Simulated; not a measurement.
# Ba2F2Zn2Sb2, a composed functional: a self-consistent calculation at fixed positions

Program: an electronic-structure code (development build), plane waves with its own PAW datasets. The cell is disordered. It was generated, and needn't be a real material.

## Input

Lengths are in Å, energies in eV and positions fractional. Keys for the starting density, mixing and convergence are left out.

```yaml
crystal:
  lattice:
    - [6.046831, 0.803103, -0.850293]
    - [-0.46009, 6.478432, 0.602502]
    - [0.295764, -0.461011, 5.348472]
  atoms:
    - { symbol: Ba, position: [0.974133, 0.328544, 0.380243] }
    - { symbol: Ba, position: [0.818999, 0.834733, 0.002208] }
    - { symbol: F, position: [0.09931, 0.89729, 0.459037] }
    - { symbol: F, position: [0.179396, 0.043019, 0.749623] }
    - { symbol: Zn, position: [0.327625, 0.995119, 0.150847] }
    - { symbol: Zn, position: [0.420868, 0.449312, 0.974404] }
    - { symbol: Sb, position: [0.508003, 0.162015, 0.601256] }
    - { symbol: Sb, position: [0.435505, 0.694371, 0.536203] }
kpoints:
  mp_grid: { grid: [3, 3, 4], shift: [0.0, 0.0, 0.0] }
magnetization:
  spin_polarized: false
scf:
  occupations: { method: fermi_dirac, width: 0.0107 }
  lower_state_search: "off"
hamiltonian:
  pseudopotentials: { kind: paw }
  xc: { exchange: r2scan, correlation: pbesol }
basis:
  ecutwfc: 500
```

## Result

- Free energy: -33250.1291 eV per cell, -4156.2661 eV per atom (its zero depends on the PAW datasets)
- Energy extrapolated to zero smearing: -33250.1277 eV per cell
- Valence electrons: 88
- k-points at the start of the run: 19
- Spin: not polarised

Electrons near each atom are the smooth valence density's integral over a sphere (radii in Å: Ba 1.40, F 0.96, Zn 1.40, Sb 1.40). The spheres may overlap, only waves up to 11 Å⁻¹ are summed, and the values aren't ionic charges.

| Atom | Electrons |
|---|---|
| Ba 1 | 7.33 |
| Ba 2 | 7.34 |
| F 3 | 6.73 |
| F 4 | 6.73 |
| Zn 5 | 11.05 |
| Zn 6 | 11.00 |
| Sb 7 | 13.07 |
| Sb 8 | 12.98 |

Long-wave Fourier components of the smooth valence density, as its integral over the cell times exp(-iG·r), in electrons:

| h k l | d, Å | Re | Im |
|---|---|---|---|
| 0 1 0 | 6.515 | 15.0 | 0.16 |
| 1 0 0 | 6.124 | -21.1 | -21.3 |
| 0 0 1 | 5.352 | -10.3 | 3.63 |
| 1 1 0 | 4.573 | 7.14 | -6.63 |
| 1 -1 0 | 4.359 | 6.11 | -10.5 |
| 1 0 -1 | 4.234 | 1.46 | 10.8 |
| 0 1 1 | 4.151 | -1.24 | -1.25 |
| 0 1 -1 | 4.121 | -8.22 | -0.65 |
| 1 0 1 | 3.853 | 0.41 | -6.60 |
| 1 1 -1 | 3.595 | 2.10 | 4.85 |
| 1 -1 -1 | 3.506 | 14.5 | -9.60 |
| 1 1 1 | 3.369 | -13.8 | 11.2 |
| 1 -1 1 | 3.266 | 15.7 | 4.06 |
| 0 2 0 | 3.257 | 6.67 | 0.31 |

This state isn't known to be the ground state.
